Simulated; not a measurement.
# Sm2B4, PBE: a self-consistent calculation at fixed positions

Program: an electronic-structure code (development build), plane waves with its own PAW datasets. The cell matches entry 1510834 of the Crystallography Open Database, at 1.004 times its volume per atom.

## Input

Lengths are in Å, energies in eV and positions fractional. Keys for the starting density, mixing and convergence are left out.

```yaml
crystal:
  lattice:
    - [3.31462045, 0.0, 0.0]
    - [-1.65731023, 2.87054142, 0.0]
    - [0.0, 0.0, 8.0492203]
  atoms:
    - { symbol: Sm, position: [0.0, 0.0, 0.0] }
    - { symbol: Sm, position: [0.0, 0.0, 0.5] }
    - { symbol: B, position: [0.3333, 0.6667, 0.25] }
    - { symbol: B, position: [0.3333, 0.6667, 0.75] }
    - { symbol: B, position: [0.6666, 0.3333, 0.25] }
    - { symbol: B, position: [0.6666, 0.3333, 0.75] }
kpoints:
  mp_grid: { grid: [6, 6, 3], shift: [0.0, 0.0, 0.0] }
magnetization:
  spin_polarized: true
scf:
  occupations: { method: fermi_dirac }
hamiltonian:
  pseudopotentials: { kind: paw }
  xc: pbe
basis:
  ecutwfc: 420
```

## Result

- Free energy: -17114.2598 eV per cell, -2852.3766 eV per atom (its zero depends on the PAW datasets)
- Energy extrapolated to zero smearing: -17114.0334 eV per cell
- Valence electrons: 44
- k-points at the start of the run: 26
- Spin: collinear
- Total spin moment of the cell: about 11.6 μB

Electrons near each atom are the smooth valence density's integral over a sphere (radii in Å: Sm 1.40, B 1.15). The spheres may overlap, only waves up to 11 Å⁻¹ are summed, and the values aren't ionic charges. The spin moments are the program's own, from other spheres that don't overlap.

| Atom | Electrons | Spin moment, μB |
|---|---|---|
| Sm 1 | 13.94 | 5.38 |
| Sm 2 | 13.94 | 5.38 |
| B 3 | 2.89 | -0.02 |
| B 4 | 2.89 | -0.02 |
| B 5 | 2.89 | -0.02 |
| B 6 | 2.89 | -0.02 |

Long-wave Fourier components of the smooth valence density, as its integral over the cell times exp(-iG·r), in electrons:

| h k l | d, Å | Re | Im |
|---|---|---|---|
| 0 0 2 | 4.025 | 14.1 | 0.00 |
| 1 0 0 | 2.870 | 14.0 | 0.00 |
| 1 -1 0 | 2.870 | 14.0 | 0.00 |
| 0 1 0 | 2.870 | 14.0 | 0.00 |
| 1 0 2 | 2.337 | 14.7 | 0.00 |
| 1 0 -2 | 2.337 | 14.7 | 0.00 |
| 1 -1 2 | 2.337 | 14.7 | 0.00 |
| 1 -1 -2 | 2.337 | 14.7 | 0.00 |
| 0 1 2 | 2.337 | 14.7 | 0.00 |
| 0 1 -2 | 2.337 | 14.7 | 0.00 |
| 0 0 4 | 2.012 | 12.1 | 0.00 |
| 2 -1 0 | 1.657 | 7.23 | 0.00 |
| 1 1 0 | 1.657 | 7.23 | 0.00 |
| 1 -2 0 | 1.657 | 7.23 | 0.00 |

This state isn't known to be the ground state. An open f shell has many self-consistent states, and a run often ends in a higher one.
